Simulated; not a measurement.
# Sr2B12, r2SCAN: a self-consistent calculation at fixed positions

Program: an electronic-structure code (development build), plane waves with its own PAW datasets. The cell is a slab in vacuum. It was generated, and needn't be a real material.

## Input

Lengths are in Å, energies in eV and positions fractional. Keys for the starting density, mixing and convergence are left out.

```yaml
crystal:
  lattice:
    - [4.180966, 0.0, 0.0]
    - [0.058811, 4.277955, 0.0]
    - [0.0, 0.0, 24.30860349]
  atoms:
    - { symbol: Sr, position: [0.969632, 0.998998, 0.48609817] }
    - { symbol: Sr, position: [0.975244, 0.012964, 0.65032956] }
    - { symbol: B, position: [0.204504, 0.480002, 0.39769141] }
    - { symbol: B, position: [0.180815, 0.471603, 0.56303195] }
    - { symbol: B, position: [0.792239, 0.443404, 0.39573924] }
    - { symbol: B, position: [0.743505, 0.53064, 0.56292499] }
    - { symbol: B, position: [0.522514, 0.223123, 0.39150983] }
    - { symbol: B, position: [0.489877, 0.241171, 0.56543637] }
    - { symbol: B, position: [0.464106, 0.821506, 0.39104242] }
    - { symbol: B, position: [0.492061, 0.780852, 0.56036056] }
    - { symbol: B, position: [0.507003, 0.47059, 0.34967044] }
    - { symbol: B, position: [0.465124, 0.494879, 0.51552639] }
    - { symbol: B, position: [0.458486, 0.495685, 0.44304521] }
    - { symbol: B, position: [0.469451, 0.475997, 0.61585586] }
kpoints:
  mp_grid: { grid: [4, 4, 1], shift: [0.0, 0.5, 0.0] }
magnetization:
  spin_polarized: false
scf:
  occupations: { method: fermi_dirac }
  lower_state_search: "off"
hamiltonian:
  pseudopotentials: { kind: paw }
  xc: r2scan
efield:
  axis: 3
  dipole_correction: true
basis:
  ecutwfc: 500
```

## Result

- Free energy: -8986.6413 eV per cell, -641.9029 eV per atom (its zero depends on the PAW datasets)
- Energy extrapolated to zero smearing: -8986.6300 eV per cell
- Valence electrons: 56
- k-points at the start of the run: 8
- Spin: not polarised

Electrons near each atom are the smooth valence density's integral over a sphere (radii in Å: Sr 1.40, B 1.15). The spheres may overlap, only waves up to 11 Å⁻¹ are summed, and the values aren't ionic charges.

| Atom | Electrons |
|---|---|
| Sr 1 | 8.04 |
| Sr 2 | 7.96 |
| B 3 | 3.68 |
| B 4 | 3.57 |
| B 5 | 3.63 |
| B 6 | 3.93 |
| B 7 | 4.12 |
| B 8 | 3.88 |
| B 9 | 3.01 |
| B 10 | 3.60 |
| B 11 | 3.42 |
| B 12 | 3.85 |
| B 13 | 3.60 |
| B 14 | 3.31 |

Long-wave Fourier components of the smooth valence density, as its integral over the cell times exp(-iG·r), in electrons:

| h k l | d, Å | Re | Im |
|---|---|---|---|
| 0 0 1 | 24.309 | -45.6 | 3.13 |
| 0 0 2 | 12.154 | 21.6 | -3.10 |
| 0 0 3 | 8.103 | 0.62 | 0.43 |
| 0 0 4 | 6.077 | -9.96 | 1.46 |
| 0 0 5 | 4.862 | 6.67 | -0.06 |
| 0 1 0 | 4.278 | -1.99 | -2.47 |
| 0 1 1 | 4.213 | 1.97 | 6.98 |
| 0 1 -1 | 4.213 | 2.48 | -3.44 |
| 1 0 0 | 4.181 | -1.92 | 0.69 |
| 1 0 1 | 4.120 | 1.50 | 4.97 |
| 1 0 -1 | 4.120 | 2.52 | -5.83 |
| 0 0 6 | 4.051 | 1.01 | -3.64 |
| 0 1 2 | 4.035 | -1.54 | -5.49 |
| 0 1 -2 | 4.035 | -2.67 | 5.22 |

This state isn't known to be the ground state.
